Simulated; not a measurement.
# Sr2Mg2F8, a composed functional: a self-consistent calculation at fixed positions

Program: an electronic-structure code (development build), plane waves with its own PAW datasets. The cell is strained, with displaced atoms. It was generated, and needn't be a real material.

## Input

Lengths are in Å, energies in eV and positions fractional. Keys for the starting density, mixing and convergence are left out.

```yaml
crystal:
  lattice:
    - [3.916523, 0.080342, -0.073643]
    - [1.810435, -7.684869, 0.11826]
    - [0.105461, 0.120699, -5.669895]
  atoms:
    - { symbol: Sr, position: [0.341583, 0.320777, 0.939556] }
    - { symbol: Sr, position: [0.673854, 0.688304, 0.467501] }
    - { symbol: Mg, position: [0.930019, 0.158273, 0.39919] }
    - { symbol: Mg, position: [0.097796, 0.846208, 0.933286] }
    - { symbol: F, position: [0.837977, 0.3131, 0.690609] }
    - { symbol: F, position: [0.157489, 0.673459, 0.189997] }
    - { symbol: F, position: [0.024478, 0.932189, 0.574011] }
    - { symbol: F, position: [0.946803, 0.059093, 0.06928] }
    - { symbol: F, position: [0.808464, 0.4046, 0.204066] }
    - { symbol: F, position: [0.214004, 0.598682, 0.717409] }
    - { symbol: F, position: [0.413207, 0.173396, 0.370581] }
    - { symbol: F, position: [0.593704, 0.834047, 0.868756] }
kpoints:
  mp_grid: { grid: [5, 3, 3], shift: [0.0, 0.5, 0.5] }
magnetization:
  spin_polarized: false
scf:
  occupations: { method: fermi_dirac }
  lower_state_search: "off"
hamiltonian:
  pseudopotentials: { kind: paw }
  xc: { exchange: pbe, correlation: pbe }
basis:
  ecutwfc: 420
```

## Result

- Free energy: -17424.6676 eV per cell, -1452.0556 eV per atom (its zero depends on the PAW datasets)
- Energy extrapolated to zero smearing: -17424.6676 eV per cell
- Valence electrons: 96
- k-points at the start of the run: 23
- Spin: not polarised

Electrons near each atom are the smooth valence density's integral over a sphere (radii in Å: Sr 1.40, Mg 1.40, F 0.96). The spheres may overlap, only waves up to 11 Å⁻¹ are summed, and the values aren't ionic charges.

| Atom | Electrons |
|---|---|
| Sr 1 | 8.01 |
| Sr 2 | 8.01 |
| Mg 3 | 9.72 |
| Mg 4 | 9.94 |
| F 5 | 6.75 |
| F 6 | 6.73 |
| F 7 | 6.73 |
| F 8 | 6.78 |
| F 9 | 6.72 |
| F 10 | 6.72 |
| F 11 | 6.75 |
| F 12 | 6.76 |

Long-wave Fourier components of the smooth valence density, as its integral over the cell times exp(-iG·r), in electrons:

| h k l | d, Å | Re | Im |
|---|---|---|---|
| 0 1 0 | 7.716 | 5.45 | 0.12 |
| 0 0 1 | 5.663 | 1.12 | 0.06 |
| 0 1 -1 | 4.656 | 10.2 | 6.11 |
| 0 1 1 | 4.480 | -9.87 | 5.14 |
| 0 2 0 | 3.858 | -15.5 | 0.65 |
| 1 0 0 | 3.828 | 19.1 | 0.26 |
| 1 1 0 | 3.758 | 18.5 | 1.09 |
| 0 2 -1 | 3.250 | 19.3 | 17.8 |
| 1 0 1 | 3.240 | 4.51 | -11.4 |
| 1 -1 0 | 3.173 | 0.30 | 1.18 |
| 1 1 1 | 3.168 | -2.05 | 8.58 |
| 0 2 1 | 3.130 | -15.2 | 16.6 |
| 1 0 -1 | 3.107 | -3.93 | -5.95 |
| 1 1 -1 | 3.096 | 5.66 | 8.27 |

This state isn't known to be the ground state.
